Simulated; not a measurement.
# RbLuO2, r2SCAN: a self-consistent calculation at fixed positions

Program: an electronic-structure code (development build), plane waves with its own PAW datasets. The cell is strained, with displaced atoms. It was generated, and needn't be a real material.

## Input

Lengths are in Å, energies in eV and positions fractional. Keys for the starting density, mixing and convergence are left out.

```yaml
crystal:
  lattice:
    - [3.509767, 0.025915, 0.039493]
    - [-1.73244, 2.93876, 0.006129]
    - [0.059184, -1.911713, 6.480691]
  atoms:
    - { symbol: Rb, position: [0.020485, 0.028023, 0.98507] }
    - { symbol: Lu, position: [0.476075, 0.019927, 0.498919] }
    - { symbol: O, position: [0.246585, 0.452101, 0.645008] }
    - { symbol: O, position: [0.736519, 0.516113, 0.348703] }
kpoints:
  mp_grid: { grid: [6, 6, 3], shift: [0.5, 0.0, 0.0] }
magnetization:
  spin_polarized: false
scf:
  occupations: { method: fermi_dirac }
  lower_state_search: "off"
hamiltonian:
  pseudopotentials: { kind: paw }
  xc: r2scan
basis:
  ecutwfc: 500
```

## Result

- Free energy: -19164.6421 eV per cell, -4791.1605 eV per atom (its zero depends on the PAW datasets)
- Energy extrapolated to zero smearing: -19164.6421 eV per cell
- Valence electrons: 46
- k-points at the start of the run: 54
- Spin: not polarised

Electrons near each atom are the smooth valence density's integral over a sphere (radii in Å: Rb 1.40, Lu 1.40, O 0.95). The spheres may overlap, only waves up to 11 Å⁻¹ are summed, and the values aren't ionic charges.

| Atom | Electrons |
|---|---|
| Rb 1 | 7.50 |
| Lu 2 | 23.35 |
| O 3 | 5.77 |
| O 4 | 5.76 |

Long-wave Fourier components of the smooth valence density, as its integral over the cell times exp(-iG·r), in electrons:

| h k l | d, Å | Re | Im |
|---|---|---|---|
| 0 0 1 | 6.496 | -22.3 | 0.38 |
| 0 0 2 | 3.248 | 19.6 | 0.97 |
| 1 0 0 | 3.013 | -13.2 | -3.15 |
| 1 -1 0 | 2.957 | -10.2 | -4.53 |
| 0 1 -1 | 2.910 | -9.04 | 1.46 |
| 1 0 -1 | 2.875 | 13.4 | 1.31 |
| 1 -1 1 | 2.873 | 11.8 | 5.45 |
| 0 1 0 | 2.838 | 11.7 | -3.63 |
| 1 0 1 | 2.610 | 25.9 | 2.85 |
| 1 -1 -1 | 2.541 | 23.5 | 3.60 |
| 0 1 -2 | 2.505 | 22.0 | -2.99 |
| 1 -1 2 | 2.388 | -4.89 | -3.61 |
| 0 1 1 | 2.373 | -6.29 | 2.16 |
| 1 0 -2 | 2.363 | -4.67 | -2.78 |

This state isn't known to be the ground state.
